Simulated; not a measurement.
# NaOCN, PBEsol: a self-consistent calculation at fixed positions

Program: an electronic-structure code (development build), plane waves with its own PAW datasets. The cell matches entry 1010310 of the Crystallography Open Database, at 0.972 times its volume per atom.

## Input

Lengths are in Å, energies in eV and positions fractional. Keys for the starting density, mixing and convergence are left out.

```yaml
crystal:
  lattice:
    - [1.164045, -3.345496, 0.0]
    - [0.0, 1.875258, -3.005122]
    - [4.22551, 3.345496, 0.0]
  atoms:
    - { symbol: Na, position: [0.5, 0.5, 0.5] }
    - { symbol: O, position: [0.92, 0.08, 0.76] }
    - { symbol: C, position: [0.995, 0.005, 0.985] }
    - { symbol: "N", position: [0.075, 0.925, 0.225] }
kpoints:
  mp_grid: { grid: [6, 6, 4], shift: [0.0, 0.0, 0.0] }
magnetization:
  spin_polarized: false
scf:
  occupations: { method: fermi_dirac }
  lower_state_search: "off"
hamiltonian:
  pseudopotentials: { kind: paw }
  xc: pbesol
basis:
  ecutwfc: 420
```

## Result

- Free energy: -2662.6167 eV per cell, -665.6542 eV per atom (its zero depends on the PAW datasets)
- Energy extrapolated to zero smearing: -2662.6167 eV per cell
- Valence electrons: 24
- k-points at the start of the run: 47
- Spin: not polarised

Electrons near each atom are the smooth valence density's integral over a sphere (radii in Å: Na 1.40, O 0.95, C 1.06, N 1.02). The spheres may overlap, only waves up to 11 Å⁻¹ are summed, and the values aren't ionic charges.

| Atom | Electrons |
|---|---|
| Na 1 | 8.35 |
| O 2 | 6.18 |
| C 3 | 6.01 |
| N 4 | 5.33 |

Long-wave Fourier components of the smooth valence density, as its integral over the cell times exp(-iG·r), in electrons:

| h k l | d, Å | Re | Im |
|---|---|---|---|
| 0 0 1 | 4.987 | -3.74 | 1.14 |
| 0 1 0 | 3.005 | 2.47 | -0.64 |
| 1 0 0 | 3.005 | 2.47 | 0.64 |
| 1 -1 -1 | 3.005 | 2.47 | -0.64 |
| 1 0 -1 | 2.838 | 12.7 | -1.08 |
| 0 1 1 | 2.838 | 12.7 | 1.08 |
| 1 -1 0 | 2.838 | 12.7 | 1.08 |
| 0 0 2 | 2.493 | 1.14 | -0.26 |
| 0 1 -1 | 2.372 | 5.10 | -0.97 |
| 1 -1 -2 | 2.372 | 5.10 | -0.97 |
| 1 0 1 | 2.372 | 5.10 | 0.97 |
| 0 1 2 | 2.142 | -8.63 | 0.50 |
| 1 0 -2 | 2.142 | -8.63 | -0.50 |
| 1 -1 1 | 2.142 | -8.63 | 0.50 |

This state isn't known to be the ground state.
